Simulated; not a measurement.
# NiSnF6, PBE: a self-consistent calculation at fixed positions

Program: an electronic-structure code (development build), plane waves with its own PAW datasets. The cell is a slab in vacuum. It was generated, and needn't be a real material.

## Input

Lengths are in Å, energies in eV and positions fractional. Keys for the starting density, mixing and convergence are left out.

```yaml
crystal:
  lattice:
    - [7.484171, 0.0, 0.0]
    - [-0.047789, -5.099679, 0.0]
    - [0.0, 0.0, 19.38917763]
  atoms:
    - { symbol: Ni, position: [0.391312, 0.135568, 0.4602502], spin: 2.0 }
    - { symbol: Sn, position: [0.920314, 0.072649, 0.45704415] }
    - { symbol: F, position: [0.813568, 0.934135, 0.55449824] }
    - { symbol: F, position: [0.04124, 0.367575, 0.50077599] }
    - { symbol: F, position: [0.12981, 0.849277, 0.4497133] }
    - { symbol: F, position: [0.529177, 0.668427, 0.49611544] }
    - { symbol: F, position: [0.315807, 0.25613, 0.56161111] }
    - { symbol: F, position: [0.738179, 0.301501, 0.43838889] }
kpoints:
  mp_grid: { grid: [3, 4, 1], shift: [0.5, 0.5, 0.0] }
magnetization:
  spin_polarized: true
scf:
  occupations: { method: fermi_dirac }
hamiltonian:
  pseudopotentials: { kind: paw }
  xc: pbe
efield:
  axis: 3
  dipole_correction: true
basis:
  ecutwfc: 420
```

## Result

- Free energy: -16705.2544 eV per cell, -2088.1568 eV per atom (its zero depends on the PAW datasets)
- Energy extrapolated to zero smearing: -16705.1513 eV per cell
- Valence electrons: 74
- k-points at the start of the run: 6
- Spin: collinear
- Total spin moment of the cell: about 2.1 μB

Electrons near each atom are the smooth valence density's integral over a sphere (radii in Å: Ni 1.38, Sn 1.40, F 0.96). The spheres may overlap, only waves up to 11 Å⁻¹ are summed, and the values aren't ionic charges. The spin moments are the program's own, from other spheres that don't overlap.

| Atom | Electrons | Spin moment, μB |
|---|---|---|
| Ni 1 | 16.54 | 1.38 |
| Sn 2 | 12.67 | -0.01 |
| F 3 | 6.54 | 0.01 |
| F 4 | 6.66 | 0.01 |
| F 5 | 6.65 | -0.01 |
| F 6 | 6.45 | 0.30 |
| F 7 | 6.45 | 0.43 |
| F 8 | 6.71 | -0.01 |

Long-wave Fourier components of the smooth valence density, as the integral over the cell of the density times exp(-iG·r), in electrons:

| h k l | d, Å | Re | Im |
|---|---|---|---|
| 0 0 1 | 19.389 | -70.5 | -7.70 |
| 0 0 2 | 9.695 | 60.7 | 14.5 |
| 1 0 0 | 7.484 | 1.56 | -3.33 |
| 1 0 1 | 6.982 | -1.13 | 2.59 |
| 1 0 -1 | 6.982 | -1.60 | 4.19 |
| 0 0 3 | 6.463 | -46.4 | -19.7 |
| 1 0 2 | 5.924 | 0.71 | -2.23 |
| 1 0 -2 | 5.924 | 0.96 | -4.83 |
| 0 1 0 | 5.100 | 19.8 | -20.4 |
| 0 1 1 | 4.932 | -21.7 | 15.7 |
| 0 1 -1 | 4.932 | -15.5 | 22.7 |
| 1 0 3 | 4.891 | -0.65 | 2.31 |
| 1 0 -3 | 4.891 | 0.42 | 4.97 |
| 0 0 4 | 4.847 | 29.9 | 22.9 |

This state isn't known to be the ground state.
